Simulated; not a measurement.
# La4Mo4Te4, BLYP: a self-consistent calculation at fixed positions

Program: an electronic-structure code (development build), plane waves with its own PAW datasets. The cell is a known structure type with other elements put in, at an estimated volume. It was generated, and needn't be a real material.

## Input

Lengths are in Å, energies in eV and positions fractional. Keys for the starting density, mixing and convergence are left out.

```yaml
crystal:
  lattice:
    - [7.725519, 0.0, 0.0]
    - [0.0, 4.113592, 0.0]
    - [0.0, 0.0, 10.154078]
  atoms:
    - { symbol: La, position: [0.22219, 0.25, 0.34357] }
    - { symbol: La, position: [0.27781, 0.75, 0.84357] }
    - { symbol: La, position: [0.72219, 0.25, 0.15643] }
    - { symbol: La, position: [0.77781, 0.75, 0.65643] }
    - { symbol: Mo, position: [0.08944, 0.25, 0.03845] }
    - { symbol: Mo, position: [0.41056, 0.75, 0.53845] }
    - { symbol: Mo, position: [0.58944, 0.25, 0.46155] }
    - { symbol: Mo, position: [0.91056, 0.75, 0.96155] }
    - { symbol: Te, position: [0.09344, 0.25, 0.65021] }
    - { symbol: Te, position: [0.40656, 0.75, 0.15021] }
    - { symbol: Te, position: [0.59344, 0.25, 0.84979] }
    - { symbol: Te, position: [0.90656, 0.75, 0.34979] }
kpoints:
  mp_grid: { grid: [3, 5, 2], shift: [0.5, 0.5, 0.5] }
magnetization:
  spin_polarized: false
scf:
  occupations: { method: gaussian, width: 0.0133 }
  lower_state_search: "off"
hamiltonian:
  pseudopotentials: { kind: paw }
  xc: blyp
basis:
  ecutwfc: 420
```

## Result

- Free energy: -72943.2427 eV per cell, -6078.6036 eV per atom (its zero depends on the PAW datasets)
- Energy extrapolated to zero smearing: -72943.2417 eV per cell
- Valence electrons: 164
- k-points at the start of the run: 6
- Spin: not polarised

Electrons near each atom are the smooth valence density's integral over a sphere (radii in Å: La 1.40, Mo 1.40, Te 1.40). The spheres may overlap, only waves up to 11 Å⁻¹ are summed, and the values aren't ionic charges.

| Atom | Electrons |
|---|---|
| La 1 | 8.35 |
| La 2 | 8.35 |
| La 3 | 8.35 |
| La 4 | 8.35 |
| Mo 5 | 12.65 |
| Mo 6 | 12.65 |
| Mo 7 | 12.65 |
| Mo 8 | 12.65 |
| Te 9 | 14.29 |
| Te 10 | 14.29 |
| Te 11 | 14.29 |
| Te 12 | 14.29 |

Long-wave Fourier components of the smooth valence density, as its integral over the cell times exp(-iG·r), in electrons:

| h k l | d, Å | Re | Im |
|---|---|---|---|
| 1 0 1 | 6.148 | 9.28 | 0.00 |
| 1 0 -1 | 6.148 | 9.28 | 0.00 |
| 0 0 2 | 5.077 | 12.1 | 0.00 |
| 1 0 2 | 4.243 | -12.0 | 0.00 |
| 1 0 -2 | 4.243 | 12.0 | 0.00 |
| 2 0 0 | 3.863 | 13.2 | 0.00 |
| 0 1 1 | 3.813 | 8.75 | 0.00 |
| 0 1 -1 | 3.813 | -8.75 | 0.00 |
| 2 0 1 | 3.610 | 19.0 | 0.00 |
| 2 0 -1 | 3.610 | -19.0 | 0.00 |
| 1 1 1 | 3.419 | 6.45 | 0.00 |
| 1 1 -1 | 3.419 | 6.45 | 0.00 |
| 1 -1 1 | 3.419 | -6.45 | 0.00 |
| 1 -1 -1 | 3.419 | -6.45 | 0.00 |

This state isn't known to be the ground state.
